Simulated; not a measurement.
# RbF3V, r2SCAN +U: a self-consistent calculation at fixed positions

Program: an electronic-structure code (development build), plane waves with its own PAW datasets. The cell is strained, with displaced atoms. It was generated, and needn't be a real material.

## Input

Lengths are in Å, energies in eV and positions fractional. Keys for the starting density, mixing and convergence are left out.

```yaml
crystal:
  lattice:
    - [4.212657, -0.022444, 0.012659]
    - [-0.022444, 4.082986, -0.056954]
    - [0.012659, -0.056954, 4.146227]
  atoms:
    - { symbol: Rb, position: [0.946926, 0.990729, 0.005575] }
    - { symbol: F, position: [0.527586, 0.467929, 0.954848] }
    - { symbol: F, position: [0.956153, 0.482848, 0.542161] }
    - { symbol: F, position: [0.513589, 0.991479, 0.484931] }
    - { symbol: V, position: [0.501669, 0.459976, 0.509366] }
kpoints:
  mp_grid: { grid: [4, 5, 4], shift: [0.0, 0.0, 0.5] }
magnetization:
  spin_polarized: true
scf:
  occupations: { method: fermi_dirac }
hamiltonian:
  pseudopotentials: { kind: paw }
  xc: r2scan
  hubbard:
    projectors: all-electron-ortho-atomic
    sites: [{ species: V, l: d, u_eff: 6.86 }]
basis:
  ecutwfc: 500
```

## Result

- Free energy: -8628.5513 eV per cell, -1725.7103 eV per atom (its zero depends on the PAW datasets)
- Energy extrapolated to zero smearing: -8628.5513 eV per cell
- Valence electrons: 43
- k-points at the start of the run: 40
- Spin: collinear
- Total spin moment of the cell: about 3.0 μB

Electrons near each atom are the smooth valence density's integral over a sphere (radii in Å: Rb 1.40, F 0.96, V 1.40). The spheres may overlap, only waves up to 11 Å⁻¹ are summed, and the values aren't ionic charges. The spin moments are the program's own, from other spheres that don't overlap.

| Atom | Electrons | Spin moment, μB |
|---|---|---|
| Rb 1 | 7.51 | 0.00 |
| F 2 | 6.83 | 0.02 |
| F 3 | 6.80 | 0.01 |
| F 4 | 6.82 | 0.02 |
| V 5 | 12.65 | 2.08 |

Eigenvalues of the Hubbard occupation matrices (spin up; spin down):

- V 5 3d: 0.09 0.10 0.99 1.00 1.00; 0.03 0.03 0.03 0.08 0.09

Long-wave Fourier components of the smooth valence density, as its integral over the cell times exp(-iG·r), in electrons:

| h k l | d, Å | Re | Im |
|---|---|---|---|
| 1 0 0 | 4.212 | -10.9 | 5.38 |
| 0 0 1 | 4.145 | -10.4 | 3.20 |
| 0 1 0 | 4.082 | -9.95 | -3.71 |
| 1 0 1 | 2.963 | 6.73 | 0.00 |
| 0 1 -1 | 2.949 | 6.07 | 5.61 |
| 1 -1 0 | 2.947 | 6.16 | -3.23 |
| 1 0 -1 | 2.946 | 7.81 | 0.47 |
| 1 1 0 | 2.916 | 6.62 | 1.77 |
| 0 1 1 | 2.869 | 7.10 | -2.54 |
| 1 -1 1 | 2.430 | 10.6 | 1.87 |
| 1 1 -1 | 2.403 | 9.12 | 0.17 |
| 1 -1 -1 | 2.375 | 8.55 | 0.27 |
| 1 1 1 | 2.367 | 9.71 | 2.03 |
| 2 0 0 | 2.106 | 19.7 | 1.28 |

This state isn't known to be the ground state.
